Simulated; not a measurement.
# In2, PBE: a self-consistent calculation at fixed positions

Program: an electronic-structure code (development build), plane waves with its own PAW datasets. The cell is a crystal's, with a point defect. It was generated, and needn't be a real material.

## Input

Lengths are in Å, energies in eV and positions fractional. Keys for the starting density, mixing and convergence are left out.

```yaml
crystal:
  lattice:
    - [4.323832, 0.088576, -0.012142]
    - [-2.085207, 3.467681, -0.031637]
    - [-0.013125, -0.047065, 4.545901]
  atoms:
    - { symbol: In, position: [0.397273, 0.721732, 0.472335] }
    - { symbol: In, position: [0.643338, 0.345329, 0.533611] }
kpoints:
  mp_grid: { grid: [5, 5, 4], shift: [0.0, 0.0, 0.5] }
magnetization:
  spin_polarized: false
scf:
  occupations: { method: fermi_dirac }
  lower_state_search: "off"
hamiltonian:
  pseudopotentials: { kind: paw }
  xc: pbe
basis:
  ecutwfc: 420
```

## Result

- Free energy: -11191.4031 eV per cell, -5595.7015 eV per atom (its zero depends on the PAW datasets)
- Energy extrapolated to zero smearing: -11191.3852 eV per cell
- Valence electrons: 26
- k-points at the start of the run: 50
- Spin: not polarised

Electrons near each atom are the smooth valence density's integral over a sphere (radii in Å: In 1.40). The spheres may overlap, only waves up to 11 Å⁻¹ are summed, and the values aren't ionic charges.

| Atom | Electrons |
|---|---|
| In 1 | 12.02 |
| In 2 | 12.02 |

Long-wave Fourier components of the smooth valence density, as its integral over the cell times exp(-iG·r), in electrons:

| h k l | d, Å | Re | Im |
|---|---|---|---|
| 0 0 1 | 4.545 | -19.5 | 0.36 |
| 1 0 0 | 3.751 | -12.6 | 1.62 |
| 1 -1 0 | 3.612 | -6.45 | -0.54 |
| 0 1 0 | 3.509 | -6.23 | 1.33 |
| 1 0 -1 | 2.915 | 12.2 | -1.34 |
| 1 0 1 | 2.871 | 8.22 | -1.21 |
| 1 -1 1 | 2.837 | 7.76 | 0.50 |
| 1 -1 -1 | 2.819 | 2.73 | 0.28 |
| 0 1 -1 | 2.806 | 2.71 | -0.53 |
| 0 1 1 | 2.750 | 7.38 | -1.72 |
| 0 0 2 | 2.272 | 10.6 | -0.40 |
| 2 -1 0 | 2.160 | 9.50 | -0.42 |
| 1 1 0 | 2.095 | 8.65 | -3.04 |
| 1 -2 0 | 2.022 | 9.01 | 2.73 |

This state isn't known to be the ground state.
